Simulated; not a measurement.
# Be18O18, r2SCAN +U: a self-consistent calculation at fixed positions

Program: an electronic-structure code (development build), plane waves with its own PAW datasets. The cell is a crystal's, with a point defect. It was generated, and needn't be a real material.

## Input

Lengths are in Å, energies in eV and positions fractional. Keys for the starting density, mixing and convergence are left out.

```yaml
crystal:
  lattice:
    - [8.13288586, 0.0, 0.0]
    - [-4.06644293, 7.04328576, 0.0]
    - [0.0, 0.0, 4.37820356]
  atoms:
    - { symbol: Be, position: [0.111111111, 0.888888889, 0.0] }
    - { symbol: Be, position: [0.111111111, 0.222222222, 0.0] }
    - { symbol: Be, position: [0.125228948, 0.562614474, 0.007687162] }
    - { symbol: Be, position: [0.444444444, 0.888888889, 0.0] }
    - { symbol: Be, position: [0.444444444, 0.222222222, 0.0] }
    - { symbol: Be, position: [0.444444444, 0.555555556, 0.0] }
    - { symbol: Be, position: [0.777777778, 0.888888889, 0.0] }
    - { symbol: Be, position: [0.770718859, 0.208104385, 0.007687162] }
    - { symbol: Be, position: [0.770718859, 0.562614474, 0.007687162] }
    - { symbol: Be, position: [0.222222222, 0.777777778, 0.5] }
    - { symbol: Be, position: [0.222222222, 0.111111111, 0.5] }
    - { symbol: Be, position: [0.222222222, 0.444444444, 0.5] }
    - { symbol: Be, position: [0.555555556, 0.777777778, 0.5] }
    - { symbol: Be, position: [0.555555556, 0.111111111, 0.5] }
    - { symbol: Be, position: [0.555555556, 0.444444444, 0.5] }
    - { symbol: Be, position: [0.888888889, 0.777777778, 0.5] }
    - { symbol: Be, position: [0.888888889, 0.111111111, 0.5] }
    - { symbol: Be, position: [0.888888889, 0.444444444, 0.476022745] }
    - { symbol: O, position: [0.111111111, 0.888888889, 0.379] }
    - { symbol: O, position: [0.111111111, 0.222222222, 0.379] }
    - { symbol: O, position: [0.111111111, 0.555555556, 0.379] }
    - { symbol: O, position: [0.444444444, 0.888888889, 0.379] }
    - { symbol: O, position: [0.444444444, 0.222222222, 0.379] }
    - { symbol: O, position: [0.444444444, 0.555555556, 0.379] }
    - { symbol: O, position: [0.777777778, 0.888888889, 0.379] }
    - { symbol: O, position: [0.777777778, 0.222222222, 0.379] }
    - { symbol: O, position: [0.777777778, 0.555555556, 0.379] }
    - { symbol: O, position: [0.222222222, 0.777777778, 0.879] }
    - { symbol: O, position: [0.222222222, 0.111111111, 0.879] }
    - { symbol: O, position: [0.222222222, 0.444444444, 0.879] }
    - { symbol: O, position: [0.555555556, 0.777777778, 0.879] }
    - { symbol: O, position: [0.555555556, 0.111111111, 0.879] }
    - { symbol: O, position: [0.555555556, 0.444444444, 0.879] }
    - { symbol: O, position: [0.888888889, 0.777777778, 0.879] }
    - { symbol: O, position: [0.888888889, 0.111111111, 0.879] }
    - { symbol: O, position: [0.888888889, 0.444444444, 0.879], spin: 1.0 }
kpoints:
  mp_grid: { grid: [3, 3, 4], shift: [0.0, 0.0, 0.5] }
magnetization:
  spin_polarized: true
scf:
  occupations: { method: gaussian, width: 0.0733 }
hamiltonian:
  pseudopotentials: { kind: paw }
  xc: r2scan
  hubbard:
    projectors: all-electron-ortho-atomic
    sites: [{ species: O, l: p, u_eff: 5.04 }]
basis:
  ecutwfc: 500
total_charge: 1
```

## Result

- Free energy: -11960.8266 eV per cell, -332.2452 eV per atom (its zero depends on the PAW datasets)
- Energy extrapolated to zero smearing: -11960.8266 eV per cell
- Valence electrons: 143
- k-points at the start of the run: 18 (the crystal's symmetry wasn't imposed)
- Spin: collinear
- Total spin moment of the cell: about 1.0 μB

Electrons near each atom are the smooth valence density's integral over a sphere (radii in Å: Be 1.31, O 0.95). The spheres may overlap, only waves up to 11 Å⁻¹ are summed, and the values aren't ionic charges. The spin moments are the program's own, from other spheres that don't overlap.

| Atom | Electrons | Spin moment, μB |
|---|---|---|
| Be 1 | 4.29 | 0.00 |
| Be 2 | 4.29 | 0.00 |
| Be 3 | 4.29 | 0.00 |
| Be 4 | 4.28 | 0.00 |
| Be 5 | 4.29 | 0.00 |
| Be 6 | 4.29 | 0.00 |
| Be 7 | 4.28 | 0.00 |
| Be 8 | 4.24 | 0.01 |
| Be 9 | 4.29 | 0.00 |
| Be 10 | 4.29 | 0.00 |
| Be 11 | 4.29 | 0.00 |
| Be 12 | 4.29 | 0.00 |
| Be 13 | 4.30 | 0.00 |
| Be 14 | 4.29 | 0.00 |
| Be 15 | 4.29 | 0.00 |
| Be 16 | 4.29 | 0.00 |
| Be 17 | 4.29 | 0.00 |
| Be 18 | 4.30 | 0.00 |
| O 19 | 6.01 | 0.00 |
| O 20 | 6.01 | 0.00 |
| O 21 | 6.02 | 0.01 |
| O 22 | 6.01 | 0.00 |
| O 23 | 6.01 | 0.00 |
| O 24 | 6.01 | 0.00 |
| O 25 | 6.01 | 0.00 |
| O 26 | 6.02 | 0.02 |
| O 27 | 6.02 | 0.01 |
| O 28 | 6.01 | 0.03 |
| O 29 | 6.01 | 0.00 |
| O 30 | 6.02 | 0.00 |
| O 31 | 6.01 | 0.00 |
| O 32 | 6.01 | 0.03 |
| O 33 | 6.02 | 0.00 |
| O 34 | 6.01 | 0.03 |
| O 35 | 6.01 | 0.03 |
| O 36 | 5.63 | 0.65 |

Long-wave Fourier components of the smooth valence density, as its integral over the cell times exp(-iG·r), in electrons:

| h k l | d, Å | Re | Im |
|---|---|---|---|
| 1 0 0 | 7.043 | -0.43 | -0.29 |
| 1 -1 0 | 7.043 | 0.47 | 0.23 |
| 0 1 0 | 7.043 | 0.39 | 0.22 |
| 0 0 1 | 4.378 | -0.29 | -0.55 |
| 2 -1 0 | 4.066 | 0.25 | 0.43 |
| 1 1 0 | 4.066 | 0.20 | 0.36 |
| 1 -2 0 | 4.066 | -0.42 | 0.01 |
| 1 0 1 | 3.718 | -0.05 | -0.47 |
| 1 0 -1 | 3.718 | -0.55 | 0.12 |
| 1 -1 1 | 3.718 | 0.17 | 0.53 |
| 1 -1 -1 | 3.718 | 0.43 | -0.19 |
| 0 1 1 | 3.718 | 0.13 | 0.44 |
| 0 1 -1 | 3.718 | 0.39 | -0.19 |
| 2 0 0 | 3.522 | -0.14 | -0.51 |

This state isn't known to be the ground state.
